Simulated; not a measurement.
# Pb2Se2, r2SCAN0: a self-consistent calculation at fixed positions

Program: an electronic-structure code (development build), plane waves with its own PAW datasets. The cell is strained, with displaced atoms. It was generated, and needn't be a real material.

## Input

Lengths are in Å, energies in eV and positions fractional. Keys for the starting density, mixing and convergence are left out.

```yaml
crystal:
  lattice:
    - [-2.973031, 6.017078, 2.996388]
    - [2.999689, 0.000351, 3.022345]
    - [2.994143, 3.016147, 0.005896]
  atoms:
    - { symbol: Pb, position: [0.007274, 0.970202, 0.038757] }
    - { symbol: Pb, position: [0.494763, 0.428083, 0.001847] }
    - { symbol: Se, position: [0.217541, 0.801872, 0.517169] }
    - { symbol: Se, position: [0.744393, 0.186348, 0.518695] }
kpoints:
  mp_grid: { grid: [2, 3, 3], shift: [0, 0, 0] }
magnetization:
  spin_polarized: false
scf:
  occupations: { method: fermi_dirac }
hamiltonian:
  pseudopotentials: { kind: paw }
  xc: r2scan0
basis:
  ecutwfc: 500
```

## Result

The hybrid ran on the mesh above. Its free energy and density were then corrected to a 3×5×5 mesh, by adding the change that an r2SCAN run showed between the two meshes.

- Free energy: -34793.3406 eV per cell, -8698.3351 eV per atom (its zero depends on the PAW datasets)
- Valence electrons: 60
- k-points at the start of the run: 10
- Spin: not polarised

Electrons near each atom are the smooth valence density's integral over a sphere (radii in Å: Pb 1.40, Se 1.40). The spheres may overlap, only waves up to 11 Å⁻¹ are summed, and the values aren't ionic charges.

| Atom | Electrons |
|---|---|
| Pb 1 | 11.97 |
| Pb 2 | 11.89 |
| Se 3 | 15.17 |
| Se 4 | 15.07 |

Long-wave Fourier components of the smooth valence density, as its integral over the cell times exp(-iG·r), in electrons:

| h k l | d, Å | Re | Im |
|---|---|---|---|
| 1 0 0 | 6.914 | 2.47 | -0.61 |
| 0 1 0 | 3.639 | 9.41 | -1.87 |
| 1 0 1 | 3.633 | -2.54 | -2.69 |
| 0 1 1 | 3.619 | -7.71 | -3.57 |
| 1 1 1 | 3.478 | -6.86 | 2.00 |
| 1 -1 0 | 3.477 | -5.32 | -7.17 |
| 0 0 1 | 3.468 | -6.90 | 0.53 |
| 2 0 0 | 3.457 | -5.84 | -5.75 |
| 1 1 0 | 3.013 | 34.9 | 7.79 |
| 2 0 1 | 3.012 | 36.1 | 0.74 |
| 1 -1 -1 | 2.990 | 33.7 | 1.02 |
| 2 1 1 | 2.764 | 4.62 | -3.67 |
| 2 -1 0 | 2.755 | -9.96 | -1.41 |
| 1 0 -1 | 2.749 | -1.69 | 0.69 |

This state isn't known to be the ground state.
